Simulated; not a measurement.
# Ba3V2O8, r2SCAN: a self-consistent calculation at fixed positions

Program: an electronic-structure code (development build), plane waves with its own PAW datasets. The cell is strained, with displaced atoms. It was generated, and needn't be a real material.

## Input

Lengths are in Å, energies in eV and positions fractional. Keys for the starting density, mixing and convergence are left out.

```yaml
crystal:
  lattice:
    - [2.88768627, 1.60986792, 6.99376692]
    - [-2.88708838, 1.59995965, 6.99585357]
    - [-0.00828187, -3.36176267, 7.03054182]
  atoms:
    - { symbol: Ba, position: [0.0039179, 0.00337938, 0.99301161] }
    - { symbol: Ba, position: [0.80121709, 0.78554804, 0.79838195] }
    - { symbol: Ba, position: [0.21295006, 0.20860779, 0.20028453] }
    - { symbol: V, position: [0.59338246, 0.58824663, 0.59216288] }
    - { symbol: V, position: [0.40837752, 0.4100178, 0.40451889] }
    - { symbol: O, position: [0.66514836, 0.67207459, 0.66872289] }
    - { symbol: O, position: [0.33405824, 0.33093147, 0.32698372] }
    - { symbol: O, position: [0.7266416, 0.25044341, 0.72912232] }
    - { symbol: O, position: [0.73226324, 0.72075834, 0.24605459] }
    - { symbol: O, position: [0.25417702, 0.72139954, 0.72411488] }
    - { symbol: O, position: [0.27297385, 0.75232392, 0.27451808] }
    - { symbol: O, position: [0.7371308, 0.28028477, 0.28552857] }
    - { symbol: O, position: [0.28121508, 0.27943202, 0.74189182] }
kpoints:
  mp_grid: { grid: [4, 4, 4], shift: [0.0, 0.5, 0.5] }
magnetization:
  spin_polarized: false
scf:
  occupations: { method: fermi_dirac }
  lower_state_search: "off"
hamiltonian:
  pseudopotentials: { kind: paw }
  xc: r2scan
basis:
  ecutwfc: 500
```

## Result

- Free energy: -28295.2786 eV per cell, -2176.5599 eV per atom (its zero depends on the PAW datasets)
- Energy extrapolated to zero smearing: -28295.2786 eV per cell
- Valence electrons: 104
- k-points at the start of the run: 32
- Spin: not polarised

Electrons near each atom are the smooth valence density's integral over a sphere (radii in Å: Ba 1.40, V 1.40, O 0.95). The spheres may overlap, only waves up to 11 Å⁻¹ are summed, and the values aren't ionic charges.

| Atom | Electrons |
|---|---|
| Ba 1 | 7.35 |
| Ba 2 | 7.36 |
| Ba 3 | 7.36 |
| V 4 | 15.84 |
| V 5 | 16.12 |
| O 6 | 5.80 |
| O 7 | 5.82 |
| O 8 | 5.83 |
| O 9 | 5.78 |
| O 10 | 5.81 |
| O 11 | 5.80 |
| O 12 | 5.85 |
| O 13 | 5.82 |

Long-wave Fourier components of the smooth valence density, as the integral over the cell of the density times exp(-iG·r), in electrons:

| h k l | d, Å | Re | Im |
|---|---|---|---|
| 1 1 1 | 7.006 | 0.83 | 0.46 |
| 1 0 0 | 4.856 | -17.3 | -0.20 |
| 0 0 1 | 4.849 | -16.4 | 0.09 |
| 0 1 0 | 4.843 | -17.7 | -0.09 |
| 0 1 1 | 4.529 | 9.69 | 0.56 |
| 1 0 1 | 4.516 | 9.54 | 0.49 |
| 1 1 0 | 4.465 | 9.81 | 0.64 |
| 1 1 2 | 3.636 | -16.7 | 0.72 |
| 2 1 1 | 3.608 | -16.7 | 0.28 |
| 1 2 1 | 3.604 | -15.4 | -0.42 |
| 2 2 2 | 3.503 | -26.1 | 0.26 |
| 1 2 2 | 3.230 | 20.1 | 0.19 |
| 2 1 2 | 3.224 | 19.6 | -0.33 |
| 2 2 1 | 3.186 | 20.0 | -0.60 |

This state isn't known to be the ground state.
